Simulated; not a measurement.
# SbNi2Li3O6, PBE: a self-consistent calculation at fixed positions

Program: an electronic-structure code (development build), plane waves with its own PAW datasets. The cell is strained, with displaced atoms. It was generated, and needn't be a real material.

## Input

Lengths are in Å, energies in eV and positions fractional. Keys for the starting density, mixing and convergence are left out.

```yaml
crystal:
  lattice:
    - [2.624931, 4.519327, -0.039661]
    - [2.746171, -4.589396, 0.005232]
    - [1.833663, 0.000809, -4.968537]
  atoms:
    - { symbol: Sb, position: [0.998628, 0.975656, 0.992618] }
    - { symbol: Ni, position: [0.319276, 0.645895, 0.043376], spin: 2.0 }
    - { symbol: Ni, position: [0.66085, 0.303836, 0.991849], spin: 2.0 }
    - { symbol: Li, position: [0.163063, 0.819257, 0.497757] }
    - { symbol: Li, position: [0.808918, 0.167825, 0.506852] }
    - { symbol: Li, position: [0.534763, 0.505504, 0.494759] }
    - { symbol: O, position: [0.74197, 0.764078, 0.772583] }
    - { symbol: O, position: [0.211212, 0.205275, 0.269804] }
    - { symbol: O, position: [0.404746, 0.077258, 0.743286] }
    - { symbol: O, position: [0.968819, 0.602363, 0.212778] }
    - { symbol: O, position: [0.578624, 0.893629, 0.274002] }
    - { symbol: O, position: [0.041263, 0.378795, 0.752328] }
kpoints:
  mp_grid: { grid: [4, 4, 4], shift: [0.0, 0.5, 0.0] }
magnetization:
  spin_polarized: true
scf:
  occupations: { method: fermi_dirac }
hamiltonian:
  pseudopotentials: { kind: paw }
  xc: pbe
basis:
  ecutwfc: 420
```

## Result

- Free energy: -22183.5330 eV per cell, -1848.6277 eV per atom (its zero depends on the PAW datasets)
- Energy extrapolated to zero smearing: -22183.5290 eV per cell
- Valence electrons: 96
- k-points at the start of the run: 32
- Spin: collinear
- Total spin moment of the cell: about 4.0 μB

Electrons near each atom are the smooth valence density's integral over a sphere (radii in Å: Sb 1.40, Ni 1.38, Li 1.40, O 0.95). The spheres may overlap, only waves up to 11 Å⁻¹ are summed, and the values aren't ionic charges. The spin moments are the program's own, from other spheres that don't overlap.

| Atom | Electrons | Spin moment, μB |
|---|---|---|
| Sb 1 | 13.45 | -0.01 |
| Ni 2 | 17.85 | 1.43 |
| Ni 3 | 17.42 | 1.48 |
| Li 4 | 3.18 | 0.00 |
| Li 5 | 3.31 | 0.00 |
| Li 6 | 2.96 | 0.01 |
| O 7 | 5.67 | 0.10 |
| O 8 | 5.59 | 0.14 |
| O 9 | 5.67 | 0.13 |
| O 10 | 5.76 | 0.11 |
| O 11 | 5.62 | 0.18 |
| O 12 | 5.62 | 0.14 |

Long-wave Fourier components of the smooth valence density, as its integral over the cell times exp(-iG·r), in electrons:

| h k l | d, Å | Re | Im |
|---|---|---|---|
| 0 0 1 | 4.957 | 36.2 | -2.72 |
| 1 -1 0 | 4.553 | -6.59 | 0.83 |
| 0 1 0 | 4.453 | -0.94 | 0.02 |
| 1 0 0 | 4.348 | -1.56 | -0.84 |
| 0 1 1 | 3.975 | 0.93 | 3.03 |
| 1 0 1 | 3.927 | -8.34 | 1.07 |
| 1 -1 1 | 3.370 | -1.57 | 0.80 |
| 1 -1 -1 | 3.336 | -9.72 | -2.84 |
| 0 1 -1 | 2.899 | -10.7 | -2.13 |
| 1 0 -1 | 2.859 | 3.74 | -0.28 |
| 1 1 1 | 2.649 | 28.4 | 4.50 |
| 1 -2 0 | 2.631 | 29.5 | -8.54 |
| 2 -1 0 | 2.566 | 23.6 | -1.21 |
| 0 1 2 | 2.519 | 0.73 | 4.35 |

This state isn't known to be the ground state.
